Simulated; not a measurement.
# TlBr2, PBE: a self-consistent calculation at fixed positions

Program: an electronic-structure code (development build), plane waves with its own PAW datasets. The cell is a known structure type with other elements put in, then strained and with its atoms displaced. It was generated, and needn't be a real material.

## Input

Lengths are in Å, energies in eV and positions fractional. Keys for the starting density, mixing and convergence are left out.

```yaml
crystal:
  lattice:
    - [4.000362, 0.004459, 0.004597]
    - [-1.996319, 3.519749, 0.005715]
    - [0.007554, 0.015203, 6.664729]
  atoms:
    - { symbol: Tl, position: [0.017576, 0.042519, 0.974983] }
    - { symbol: Br, position: [0.334821, 0.636913, 0.270741] }
    - { symbol: Br, position: [0.633813, 0.341691, 0.744489] }
kpoints:
  mp_grid: { grid: [5, 5, 3], shift: [0.5, 0.0, 0.0] }
magnetization:
  spin_polarized: false
scf:
  occupations: { method: fermi_dirac }
  lower_state_search: "off"
hamiltonian:
  pseudopotentials: { kind: paw }
  xc: pbe
basis:
  ecutwfc: 420
```

## Result

- Free energy: -17011.6189 eV per cell, -5670.5396 eV per atom (its zero depends on the PAW datasets)
- Energy extrapolated to zero smearing: -17011.5728 eV per cell
- Valence electrons: 27
- k-points at the start of the run: 38
- Spin: not polarised

Electrons near each atom are the smooth valence density's integral over a sphere (radii in Å: Tl 1.40, Br 1.40). The spheres may overlap, only waves up to 11 Å⁻¹ are summed, and the values aren't ionic charges.

| Atom | Electrons |
|---|---|
| Tl 1 | 11.23 |
| Br 2 | 5.98 |
| Br 3 | 6.08 |

Long-wave Fourier components of the smooth valence density, as its integral over the cell times exp(-iG·r), in electrons:

| h k l | d, Å | Re | Im |
|---|---|---|---|
| 0 0 1 | 6.665 | 9.98 | 1.69 |
| 0 1 0 | 3.522 | 3.34 | -2.39 |
| 1 0 0 | 3.482 | 3.64 | -1.27 |
| 1 -1 0 | 3.475 | 5.74 | 1.16 |
| 0 0 2 | 3.332 | 0.59 | 3.01 |
| 0 1 1 | 3.120 | 12.3 | -0.66 |
| 0 1 -1 | 3.108 | 1.99 | -3.46 |
| 1 0 1 | 3.091 | 2.55 | 0.10 |
| 1 -1 -1 | 3.082 | 1.57 | -0.43 |
| 1 -1 1 | 3.081 | 12.6 | 2.10 |
| 1 0 -1 | 3.081 | 11.9 | -1.10 |
| 0 1 2 | 2.426 | 6.98 | 0.22 |
| 0 1 -2 | 2.415 | 6.74 | -2.50 |
| 1 0 2 | 2.413 | 7.49 | 1.08 |

This state isn't known to be the ground state.
